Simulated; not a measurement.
# O6Tb2H6, PBE: a self-consistent calculation at fixed positions

Program: an electronic-structure code (development build), plane waves with its own PAW datasets. The cell is disordered. It was generated, and needn't be a real material.

## Input

Lengths are in Å, energies in eV and positions fractional. Keys for the starting density, mixing and convergence are left out.

```yaml
crystal:
  lattice:
    - [5.431693, -0.840095, 0.274921]
    - [-0.349136, 5.802051, 0.175012]
    - [0.461613, 0.33689, 4.355389]
  atoms:
    - { symbol: O, position: [0.204534, 0.597085, 0.229865] }
    - { symbol: O, position: [0.246797, 0.29522, 0.288535] }
    - { symbol: O, position: [0.235744, 0.743442, 0.846227] }
    - { symbol: O, position: [0.446031, 0.400779, 0.556677] }
    - { symbol: O, position: [0.958243, 0.774517, 0.025693] }
    - { symbol: O, position: [0.760219, 0.451605, 0.354545] }
    - { symbol: Tb, position: [0.642342, 0.866801, 0.455531] }
    - { symbol: Tb, position: [0.96699, 0.31096, 0.837279] }
    - { symbol: H, position: [0.716251, 0.592936, 0.000851] }
    - { symbol: H, position: [0.420351, 0.142125, 0.687895] }
    - { symbol: H, position: [0.268553, 0.005662, 0.918994] }
    - { symbol: H, position: [0.097721, 0.033522, 0.32073] }
    - { symbol: H, position: [0.9729, 0.727802, 0.68876] }
    - { symbol: H, position: [0.064585, 0.766548, 0.395745] }
kpoints:
  mp_grid: { grid: [4, 3, 4], shift: [0.0, 0.0, 0.5] }
magnetization:
  spin_polarized: false
scf:
  occupations: { method: fermi_dirac }
  lower_state_search: "off"
hamiltonian:
  pseudopotentials: { kind: paw }
  xc: pbe
basis:
  ecutwfc: 420
```

## Result

- Free energy: -23357.7739 eV per cell, -1668.4124 eV per atom (its zero depends on the PAW datasets)
- Energy extrapolated to zero smearing: -23356.9341 eV per cell
- Valence electrons: 80
- k-points at the start of the run: 24
- Spin: not polarised

Electrons near each atom are the smooth valence density's integral over a sphere (radii in Å: O 0.95, Tb 1.40, H 0.66). The spheres may overlap, only waves up to 11 Å⁻¹ are summed, and the values aren't ionic charges.

| Atom | Electrons |
|---|---|
| O 1 | 5.41 |
| O 2 | 5.40 |
| O 3 | 5.49 |
| O 4 | 5.41 |
| O 5 | 5.51 |
| O 6 | 5.41 |
| Tb 7 | 16.79 |
| Tb 8 | 16.74 |
| H 9 | 0.50 |
| H 10 | 0.57 |
| H 11 | 0.53 |
| H 12 | 0.54 |
| H 13 | 0.58 |
| H 14 | 0.55 |

Long-wave Fourier components of the smooth valence density, as its integral over the cell times exp(-iG·r), in electrons:

| h k l | d, Å | Re | Im |
|---|---|---|---|
| 0 1 0 | 5.634 | -9.00 | 2.27 |
| 1 0 0 | 5.305 | 9.39 | 3.28 |
| 1 -1 0 | 4.394 | -3.85 | 16.0 |
| 0 0 1 | 4.309 | -7.08 | -0.01 |
| 0 1 1 | 3.668 | 3.56 | -3.15 |
| 1 0 1 | 3.657 | 22.5 | -1.75 |
| 1 1 0 | 3.486 | -10.6 | -2.04 |
| 0 1 -1 | 3.221 | -11.7 | -4.03 |
| 1 -1 1 | 3.130 | -13.7 | -15.2 |
| 1 0 -1 | 3.101 | 20.6 | -17.1 |
| 1 -1 -1 | 3.026 | -6.29 | 2.19 |
| 1 1 1 | 3.009 | 20.1 | 2.39 |
| 0 2 0 | 2.817 | -14.5 | 22.9 |
| 1 -2 0 | 2.762 | 0.91 | 7.38 |

This state isn't known to be the ground state.
